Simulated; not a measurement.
# EuAg4Sb8, PBE: a self-consistent calculation at fixed positions

Program: an electronic-structure code (development build), plane waves with its own PAW datasets. The cell is a known structure type with other elements put in, then strained and with its atoms displaced. It was generated, and needn't be a real material.

## Input

Lengths are in Å, energies in eV and positions fractional. Keys for the starting density, mixing and convergence are left out.

```yaml
crystal:
  lattice:
    - [-0.084907, 0.035935, 5.872287]
    - [5.227167, -4.870419, 2.833217]
    - [5.295629, 4.853974, -2.977855]
  atoms:
    - { symbol: Eu, position: [0.016174, 0.018458, 0.983313] }
    - { symbol: Ag, position: [0.489656, 0.020079, 0.510729] }
    - { symbol: Ag, position: [0.491729, 0.518995, 0.981832] }
    - { symbol: Ag, position: [0.03368, 0.029007, 0.521692] }
    - { symbol: Ag, position: [0.05381, 0.501691, 0.046243] }
    - { symbol: Sb, position: [0.013451, 0.356219, 0.380398] }
    - { symbol: Sb, position: [0.355773, 0.649366, 0.341373] }
    - { symbol: Sb, position: [0.024722, 0.650445, 0.665993] }
    - { symbol: Sb, position: [0.673706, 0.317221, 0.648615] }
    - { symbol: Sb, position: [0.51191, 0.745387, 0.789077] }
    - { symbol: Sb, position: [0.215913, 0.203398, 0.798472] }
    - { symbol: Sb, position: [0.477717, 0.149976, 0.23171] }
    - { symbol: Sb, position: [0.77745, 0.769998, 0.26518] }
kpoints:
  mp_grid: { grid: [4, 3, 3], shift: [0.0, 0.5, 0.5] }
magnetization:
  spin_polarized: false
scf:
  occupations: { method: fermi_dirac }
  lower_state_search: "off"
hamiltonian:
  pseudopotentials: { kind: paw }
  xc: pbe
basis:
  ecutwfc: 420
```

## Result

- Free energy: -90993.7435 eV per cell, -6999.5187 eV per atom (its zero depends on the PAW datasets)
- Energy extrapolated to zero smearing: -90993.2436 eV per cell
- Valence electrons: 213
- k-points at the start of the run: 19
- Spin: not polarised

Electrons near each atom are the smooth valence density's integral over a sphere (radii in Å: Eu 1.40, Ag 1.40, Sb 1.40). The spheres may overlap, only waves up to 11 Å⁻¹ are summed, and the values aren't ionic charges.

| Atom | Electrons |
|---|---|
| Eu 1 | 14.80 |
| Ag 2 | 18.28 |
| Ag 3 | 18.18 |
| Ag 4 | 18.27 |
| Ag 5 | 18.12 |
| Sb 6 | 13.07 |
| Sb 7 | 13.04 |
| Sb 8 | 13.09 |
| Sb 9 | 13.14 |
| Sb 10 | 13.19 |
| Sb 11 | 13.30 |
| Sb 12 | 13.29 |
| Sb 13 | 13.16 |

Long-wave Fourier components of the smooth valence density, as its integral over the cell times exp(-iG·r), in electrons:

| h k l | d, Å | Re | Im |
|---|---|---|---|
| 0 1 0 | 7.165 | -1.96 | -2.94 |
| 0 0 1 | 7.144 | -9.96 | 3.20 |
| 0 1 1 | 5.260 | -28.7 | 8.92 |
| 1 0 -1 | 5.189 | -3.03 | -7.97 |
| 1 1 0 | 5.066 | -7.88 | -7.21 |
| 1 0 0 | 5.058 | 3.62 | -14.5 |
| 1 1 -1 | 5.003 | -8.43 | -14.9 |
| 0 1 -1 | 4.880 | -36.6 | 2.98 |
| 1 -1 -1 | 3.694 | 17.5 | 0.21 |
| 1 0 -2 | 3.667 | 7.14 | 1.61 |
| 1 1 1 | 3.600 | 19.9 | 18.6 |
| 1 2 0 | 3.585 | -7.32 | -3.62 |
| 0 2 0 | 3.583 | 18.6 | -30.0 |
| 1 -1 0 | 3.577 | 6.68 | 6.84 |

This state isn't known to be the ground state.
